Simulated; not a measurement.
# Fe2Ge2Ce, PBE: a self-consistent calculation at fixed positions

Program: an electronic-structure code (development build), plane waves with its own PAW datasets. The cell is a known structure type with other elements put in, then strained and with its atoms displaced. It was generated, and needn't be a real material.

## Input

Lengths are in Å, energies in eV and positions fractional. Keys for the starting density, mixing and convergence are left out.

```yaml
crystal:
  lattice:
    - [-0.02563, 4.204906, 0.028958]
    - [4.172926, -0.02563, 0.028123]
    - [2.036395, 2.05128, -5.42363]
  atoms:
    - { symbol: Fe, position: [0.768702, 0.248234, 0.499819] }
    - { symbol: Fe, position: [0.245196, 0.781103, 0.496196] }
    - { symbol: Ge, position: [0.37914, 0.353698, 0.253111] }
    - { symbol: Ge, position: [0.627674, 0.635234, 0.728703] }
    - { symbol: Ce, position: [0.979886, 0.005928, 0.99751] }
kpoints:
  mp_grid: { grid: [5, 5, 4], shift: [0.0, 0.0, 0.0] }
magnetization:
  spin_polarized: false
scf:
  occupations: { method: fermi_dirac }
  lower_state_search: "off"
hamiltonian:
  pseudopotentials: { kind: paw }
  xc: pbe
basis:
  ecutwfc: 420
```

## Result

- Free energy: -24128.0075 eV per cell, -4825.6015 eV per atom (its zero depends on the PAW datasets)
- Energy extrapolated to zero smearing: -24127.8260 eV per cell
- Valence electrons: 72
- k-points at the start of the run: 51
- Spin: not polarised

Electrons near each atom are the smooth valence density's integral over a sphere (radii in Å: Fe 1.40, Ge 1.40, Ce 1.40). The spheres may overlap, only waves up to 11 Å⁻¹ are summed, and the values aren't ionic charges.

| Atom | Electrons |
|---|---|
| Fe 1 | 15.65 |
| Fe 2 | 15.66 |
| Ge 3 | 13.11 |
| Ge 4 | 13.12 |
| Ce 5 | 9.20 |

Long-wave Fourier components of the smooth valence density, as the integral over the cell of the density times exp(-iG·r), in electrons:

| h k l | d, Å | Re | Im |
|---|---|---|---|
| 0 0 1 | 5.451 | -21.9 | -0.33 |
| 1 0 0 | 3.941 | -7.23 | 1.10 |
| 0 1 0 | 3.915 | -4.72 | -0.99 |
| 1 0 1 | 3.904 | -10.0 | 0.51 |
| 0 1 1 | 3.879 | -11.7 | -1.41 |
| 1 -1 0 | 2.980 | 1.10 | -1.45 |
| 1 1 1 | 2.943 | 0.94 | 4.63 |
| 1 0 -1 | 2.769 | 16.4 | -0.58 |
| 0 1 -1 | 2.759 | 16.4 | -0.28 |
| 1 0 2 | 2.731 | 20.6 | 1.94 |
| 0 0 2 | 2.726 | 7.23 | -1.42 |
| 0 1 2 | 2.722 | 18.9 | 1.88 |
| 1 -1 -1 | 2.615 | 24.5 | 1.21 |
| 1 -1 1 | 2.615 | 20.7 | 1.88 |

This state isn't known to be the ground state. Spin polarisation was switched off, and a magnetic state may lie much lower.
